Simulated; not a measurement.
# Ir4Si4Sr2, PBE: a self-consistent calculation at fixed positions

Program: an electronic-structure code (development build), plane waves with its own PAW datasets. The cell is a known structure type with other elements put in, at an estimated volume. It was generated, and needn't be a real material.

## Input

Lengths are in Å, energies in eV and positions fractional. Keys for the starting density, mixing and convergence are left out.

```yaml
crystal:
  lattice:
    - [3.274868, 2.695468, 0.0]
    - [3.274868, -2.695468, 0.0]
    - [0.0, 0.0, -11.416694]
  atoms:
    - { symbol: Ir, position: [0.2038, 0.2038, 0.0] }
    - { symbol: Ir, position: [0.7962, 0.7962, 0.5] }
    - { symbol: Ir, position: [0.7962, 0.7962, 0.0] }
    - { symbol: Ir, position: [0.2038, 0.2038, 0.5] }
    - { symbol: Si, position: [0.3117, 0.6883, 0.432] }
    - { symbol: Si, position: [0.6883, 0.3117, 0.932] }
    - { symbol: Si, position: [0.6883, 0.3117, 0.568] }
    - { symbol: Si, position: [0.3117, 0.6883, 0.068] }
    - { symbol: Sr, position: [0.2027, 0.7973, 0.75] }
    - { symbol: Sr, position: [0.7973, 0.2027, 0.25] }
kpoints:
  mp_grid: { grid: [4, 4, 2], shift: [0.5, 0.5, 0.5] }
magnetization:
  spin_polarized: false
scf:
  occupations: { method: fermi_dirac }
  lower_state_search: "off"
hamiltonian:
  pseudopotentials: { kind: paw }
  xc: pbe
basis:
  ecutwfc: 420
```

## Result

- Free energy: -57377.9656 eV per cell, -5737.7966 eV per atom (its zero depends on the PAW datasets)
- Energy extrapolated to zero smearing: -57377.8522 eV per cell
- Valence electrons: 104
- k-points at the start of the run: 6
- Spin: not polarised

Electrons near each atom are the smooth valence density's integral over a sphere (radii in Å: Ir 1.40, Si 1.40, Sr 1.40). The spheres may overlap, only waves up to 11 Å⁻¹ are summed, and the values aren't ionic charges.

| Atom | Electrons |
|---|---|
| Ir 1 | 16.53 |
| Ir 2 | 16.53 |
| Ir 3 | 16.53 |
| Ir 4 | 16.53 |
| Si 5 | 4.30 |
| Si 6 | 4.30 |
| Si 7 | 4.30 |
| Si 8 | 4.30 |
| Sr 9 | 8.01 |
| Sr 10 | 8.01 |

Long-wave Fourier components of the smooth valence density, as its integral over the cell times exp(-iG·r), in electrons:

| h k l | d, Å | Re | Im |
|---|---|---|---|
| 0 0 2 | 5.708 | 50.5 | 0.00 |
| 0 1 0 | 4.162 | 15.2 | 0.00 |
| 1 0 0 | 4.162 | 15.2 | 0.00 |
| 0 1 1 | 3.911 | -8.58 | 0.00 |
| 0 1 -1 | 3.911 | 8.58 | 0.00 |
| 1 0 1 | 3.911 | 8.58 | 0.00 |
| 1 0 -1 | 3.911 | -8.58 | 0.00 |
| 0 1 2 | 3.363 | 8.16 | 0.00 |
| 0 1 -2 | 3.363 | 8.16 | 0.00 |
| 1 0 2 | 3.363 | 8.16 | 0.00 |
| 1 0 -2 | 3.363 | 8.16 | 0.00 |
| 1 1 0 | 3.275 | -20.6 | 0.00 |
| 0 0 4 | 2.854 | 45.7 | 0.00 |
| 1 1 2 | 2.841 | -37.8 | 0.00 |

This state isn't known to be the ground state.
